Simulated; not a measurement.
# Os3O8Ca2, r2SCAN: a self-consistent calculation at fixed positions

Program: an electronic-structure code (development build), plane waves with its own PAW datasets. The cell is a known structure type with other elements put in, at an estimated volume. It was generated, and needn't be a real material.

## Input

Lengths are in Å, energies in eV and positions fractional. Keys for the starting density, mixing and convergence are left out.

```yaml
crystal:
  lattice:
    - [0.0, 5.892564, 0.0]
    - [5.54612, -2.946282, 0.0]
    - [1.680212, 0.0, -4.684916]
  atoms:
    - { symbol: Os, position: [0.25914, 0.0, 0.0] }
    - { symbol: Os, position: [0.74086, 0.0, 0.0] }
    - { symbol: O, position: [0.60385, 0.2077, 0.03742] }
    - { symbol: O, position: [0.39615, 0.7923, 0.96258] }
    - { symbol: Ca, position: [0.72442, 0.44884, 0.33407] }
    - { symbol: Ca, position: [0.27558, 0.55116, 0.66593] }
    - { symbol: Os, position: [0.0, 0.0, 0.5] }
    - { symbol: O, position: [0.32217, 0.20118, 0.60829] }
    - { symbol: O, position: [0.12099, 0.79882, 0.39171] }
    - { symbol: O, position: [0.67783, 0.79882, 0.39171] }
    - { symbol: O, position: [0.87901, 0.20118, 0.60829] }
    - { symbol: O, position: [0.09726, 0.19452, 0.09798] }
    - { symbol: O, position: [0.90274, 0.80548, 0.90202] }
kpoints:
  mp_grid: { grid: [4, 4, 4], shift: [0.0, 0.0, 0.0] }
magnetization:
  spin_polarized: false
scf:
  occupations: { method: fermi_dirac }
  lower_state_search: "off"
hamiltonian:
  pseudopotentials: { kind: paw }
  xc: r2scan
basis:
  ecutwfc: 500
```

## Result

- Free energy: -42383.0972 eV per cell, -3260.2382 eV per atom (its zero depends on the PAW datasets)
- Energy extrapolated to zero smearing: -42382.9360 eV per cell
- Valence electrons: 116
- k-points at the start of the run: 24
- Spin: not polarised

Electrons near each atom are the smooth valence density's integral over a sphere (radii in Å: Os 1.40, O 0.95, Ca 1.40). The spheres may overlap, only waves up to 11 Å⁻¹ are summed, and the values aren't ionic charges.

| Atom | Electrons |
|---|---|
| Os 1 | 16.13 |
| Os 2 | 16.13 |
| O 3 | 5.89 |
| O 4 | 5.89 |
| Ca 5 | 8.61 |
| Ca 6 | 8.61 |
| Os 7 | 16.23 |
| O 8 | 5.91 |
| O 9 | 5.91 |
| O 10 | 5.91 |
| O 11 | 5.91 |
| O 12 | 5.91 |
| O 13 | 5.91 |

Long-wave Fourier components of the smooth valence density, as its integral over the cell times exp(-iG·r), in electrons:

| h k l | d, Å | Re | Im |
|---|---|---|---|
| 0 1 0 | 5.221 | 37.1 | 0.00 |
| 1 0 0 | 5.132 | 12.2 | 0.00 |
| 1 -1 0 | 5.132 | 12.2 | 0.00 |
| 0 0 1 | 4.685 | 7.19 | 0.00 |
| 0 1 1 | 4.278 | 19.8 | 0.00 |
| 1 0 1 | 3.787 | -3.54 | 0.00 |
| 1 -1 -1 | 3.787 | -3.54 | 0.00 |
| 1 0 -1 | 3.205 | -22.4 | 0.00 |
| 1 -1 1 | 3.205 | -22.4 | 0.00 |
| 0 1 -1 | 3.017 | 14.3 | 0.00 |
| 1 1 0 | 2.997 | 13.1 | 0.00 |
| 1 -2 0 | 2.997 | 13.1 | 0.00 |
| 2 -1 0 | 2.946 | 3.50 | 0.00 |
| 1 1 1 | 2.942 | -19.9 | 0.00 |

This state isn't known to be the ground state.
